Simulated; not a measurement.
# Au2Sr2Sb2, r2SCAN: a self-consistent calculation at fixed positions

Program: an electronic-structure code (development build), plane waves with its own PAW datasets. The cell matches entry 1510286 of the Crystallography Open Database, at 1.023 times its volume per atom.

## Input

Lengths are in Å, energies in eV and positions fractional. Keys for the starting density, mixing and convergence are left out.

```yaml
crystal:
  lattice:
    - [4.70806536, 0.0, 0.0]
    - [-2.35403268, 4.07730351, 0.0]
    - [0.0, 0.0, 8.7631285]
  atoms:
    - { symbol: Au, position: [0.0, 0.0, 0.0] }
    - { symbol: Au, position: [0.0, 0.0, 0.5] }
    - { symbol: Sr, position: [0.3333, 0.6667, 0.25] }
    - { symbol: Sr, position: [0.6666, 0.3333, 0.75] }
    - { symbol: Sb, position: [0.3333, 0.6667, 0.75] }
    - { symbol: Sb, position: [0.6666, 0.3333, 0.25] }
kpoints:
  mp_grid: { grid: [5, 5, 2], shift: [0.0, 0.0, 0.0] }
magnetization:
  spin_polarized: false
scf:
  occupations: { method: fermi_dirac }
  lower_state_search: "off"
hamiltonian:
  pseudopotentials: { kind: paw }
  xc: r2scan
basis:
  ecutwfc: 500
```

## Result

- Free energy: -46433.6754 eV per cell, -7738.9459 eV per atom (its zero depends on the PAW datasets)
- Energy extrapolated to zero smearing: -46433.6236 eV per cell
- Valence electrons: 88
- k-points at the start of the run: 18
- Spin: not polarised

Electrons near each atom are the smooth valence density's integral over a sphere (radii in Å: Au 1.40, Sr 1.40, Sb 1.40). The spheres may overlap, only waves up to 11 Å⁻¹ are summed, and the values aren't ionic charges.

| Atom | Electrons |
|---|---|
| Au 1 | 17.68 |
| Au 2 | 17.68 |
| Sr 3 | 8.31 |
| Sr 4 | 8.31 |
| Sb 5 | 13.29 |
| Sb 6 | 13.29 |

Long-wave Fourier components of the smooth valence density, as its integral over the cell times exp(-iG·r), in electrons:

| h k l | d, Å | Re | Im |
|---|---|---|---|
| 0 0 2 | 4.382 | -6.16 | 0.00 |
| 1 0 0 | 4.077 | 11.9 | -0.01 |
| 1 -1 0 | 4.077 | 11.9 | -0.01 |
| 0 1 0 | 4.077 | 11.9 | 0.00 |
| 1 0 1 | 3.697 | 8.11 | 0.00 |
| 1 0 -1 | 3.697 | -8.11 | 0.00 |
| 1 -1 1 | 3.697 | -8.11 | 0.00 |
| 1 -1 -1 | 3.697 | 8.11 | 0.00 |
| 0 1 1 | 3.697 | -8.12 | 0.00 |
| 0 1 -1 | 3.697 | 8.12 | 0.00 |
| 1 0 2 | 2.985 | 36.9 | 0.00 |
| 1 0 -2 | 2.985 | 36.9 | 0.00 |
| 1 -1 2 | 2.985 | 36.9 | 0.00 |
| 1 -1 -2 | 2.985 | 36.9 | 0.00 |

This state isn't known to be the ground state.
